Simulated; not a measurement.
# Lu2V2O8, revPBE +U: a self-consistent calculation at fixed positions

Program: an electronic-structure code (development build), plane waves with its own PAW datasets. The cell matches entry 9013524 of the Crystallography Open Database, at 0.990 times its volume per atom.

## Input

Lengths are in Å, energies in eV and positions fractional. Keys for the starting density, mixing and convergence are left out.

```yaml
crystal:
  lattice:
    - [-3.50661015, 3.50661015, 3.12543629]
    - [3.50661015, -3.50661015, 3.12543629]
    - [3.50661015, 3.50661015, -3.12543629]
  atoms:
    - { symbol: Lu, position: [0.875, 0.125, 0.75] }
    - { symbol: Lu, position: [0.125, 0.875, 0.25] }
    - { symbol: V, position: [0.625, 0.375, 0.25] }
    - { symbol: V, position: [0.375, 0.625, 0.75] }
    - { symbol: O, position: [0.6403, 0.2051, 0.4352] }
    - { symbol: O, position: [0.2051, 0.2699, 0.5648] }
    - { symbol: O, position: [0.2699, 0.2051, 0.0648] }
    - { symbol: O, position: [0.2051, 0.6403, 0.9352] }
    - { symbol: O, position: [0.3597, 0.7949, 0.5648] }
    - { symbol: O, position: [0.7949, 0.3597, 0.0648] }
    - { symbol: O, position: [0.7301, 0.7949, 0.9352] }
    - { symbol: O, position: [0.7949, 0.7301, 0.4352] }
kpoints:
  mp_grid: { grid: [4, 4, 4], shift: [0.0, 0.0, 0.0] }
magnetization:
  spin_polarized: true
scf:
  occupations: { method: fermi_dirac, width: 0.0102 }
hamiltonian:
  pseudopotentials: { kind: paw }
  xc: revpbe
  hubbard:
    projectors: all-electron-ortho-atomic
    sites: [{ species: V, l: d, u_eff: 3.25 }]
basis:
  ecutwfc: 420
```

## Result

- Free energy: -39871.6701 eV per cell, -3322.6392 eV per atom (its zero depends on the PAW datasets)
- Energy extrapolated to zero smearing: -39871.6701 eV per cell
- Valence electrons: 124
- k-points at the start of the run: 13
- Spin: collinear, with every site's spin moment under 0.01 μB

Electrons near each atom are the smooth valence density's integral over a sphere (radii in Å: Lu 1.40, V 1.40, O 0.95). The spheres may overlap, only waves up to 11 Å⁻¹ are summed, and the values aren't ionic charges.

| Atom | Electrons |
|---|---|
| Lu 1 | 22.90 |
| Lu 2 | 22.90 |
| V 3 | 15.31 |
| V 4 | 15.31 |
| O 5 | 5.80 |
| O 6 | 5.80 |
| O 7 | 5.80 |
| O 8 | 5.80 |
| O 9 | 5.80 |
| O 10 | 5.80 |
| O 11 | 5.80 |
| O 12 | 5.80 |

Long-wave Fourier components of the smooth valence density, as its integral over the cell times exp(-iG·r), in electrons:

| h k l | d, Å | Re | Im |
|---|---|---|---|
| 0 1 0 | 4.666 | 12.6 | 0.00 |
| 0 1 -1 | 4.666 | -12.6 | 0.00 |
| 1 0 0 | 4.666 | 12.6 | 0.00 |
| 1 0 -1 | 4.666 | 12.6 | 0.00 |
| 1 -1 1 | 3.507 | -61.2 | 0.00 |
| 1 -1 -1 | 3.507 | 61.2 | 0.00 |
| 0 1 1 | 2.803 | 2.51 | 0.00 |
| 0 1 -2 | 2.803 | -2.51 | 0.00 |
| 1 0 1 | 2.803 | -2.51 | 0.00 |
| 1 0 -2 | 2.803 | -2.51 | 0.00 |
| 1 -2 0 | 2.803 | -2.51 | 0.00 |
| 1 -2 1 | 2.803 | -2.51 | 0.00 |
| 2 -1 0 | 2.803 | -2.51 | 0.00 |
| 2 -1 -1 | 2.803 | 2.51 | 0.00 |

This state isn't known to be the ground state.
